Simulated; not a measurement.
# LaBAl2Ru2, PBE: a self-consistent calculation at fixed positions

Program: an electronic-structure code (development build), plane waves with its own PAW datasets. The cell is strained, with displaced atoms. It was generated, and needn't be a real material.

## Input

Lengths are in Å, energies in eV and positions fractional. Keys for the starting density, mixing and convergence are left out.

```yaml
crystal:
  lattice:
    - [4.153302, 0.035852, 0.033088]
    - [0.035852, 4.167132, 0.08042]
    - [0.04449, 0.10813, 5.631271]
  atoms:
    - { symbol: La, position: [0.097163, 0.958378, 0.506069] }
    - { symbol: B, position: [0.952862, 0.001156, 0.04065] }
    - { symbol: Al, position: [0.559965, 0.547867, 0.254066] }
    - { symbol: Al, position: [0.478271, 0.462048, 0.729459] }
    - { symbol: Ru, position: [0.017674, 0.55232, 0.007591] }
    - { symbol: Ru, position: [0.52466, 0.949412, 0.990423] }
kpoints:
  mp_grid: { grid: [4, 4, 3], shift: [0.0, 0.5, 0.0] }
magnetization:
  spin_polarized: false
scf:
  occupations: { method: cold, width: 0.1553 }
  lower_state_search: "off"
hamiltonian:
  pseudopotentials: { kind: paw }
  xc: pbe
basis:
  ecutwfc: 420
```

## Result

- Free energy: -19239.1117 eV per cell, -3206.5186 eV per atom (its zero depends on the PAW datasets)
- Energy extrapolated to zero smearing: -19239.1101 eV per cell
- Valence electrons: 52
- k-points at the start of the run: 24
- Spin: not polarised

Electrons near each atom are the smooth valence density's integral over a sphere (radii in Å: La 1.40, B 1.15, Al 1.40, Ru 1.40). The spheres may overlap, only waves up to 11 Å⁻¹ are summed, and the values aren't ionic charges.

| Atom | Electrons |
|---|---|
| La 1 | 8.33 |
| B 2 | 3.55 |
| Al 3 | 2.75 |
| Al 4 | 2.45 |
| Ru 5 | 15.66 |
| Ru 6 | 15.79 |

Long-wave Fourier components of the smooth valence density, as its integral over the cell times exp(-iG·r), in electrons:

| h k l | d, Å | Re | Im |
|---|---|---|---|
| 0 0 1 | 5.628 | 21.6 | -0.15 |
| 0 1 0 | 4.164 | 5.56 | 9.54 |
| 1 0 0 | 4.152 | 4.57 | -2.20 |
| 0 1 1 | 3.410 | -2.58 | 6.49 |
| 1 0 1 | 3.366 | -1.77 | 2.33 |
| 1 0 -1 | 3.317 | -2.65 | 5.13 |
| 0 1 -1 | 3.288 | -3.12 | 4.66 |
| 1 1 0 | 2.965 | -12.3 | 1.50 |
| 1 -1 0 | 2.916 | -12.9 | -0.23 |
| 0 0 2 | 2.814 | 21.8 | -0.78 |
| 1 1 1 | 2.666 | -18.1 | 3.47 |
| 1 -1 -1 | 2.606 | -16.4 | 4.83 |
| 1 1 -1 | 2.583 | -17.6 | 3.73 |
| 1 -1 1 | 2.572 | -16.5 | 4.31 |

This state isn't known to be the ground state.
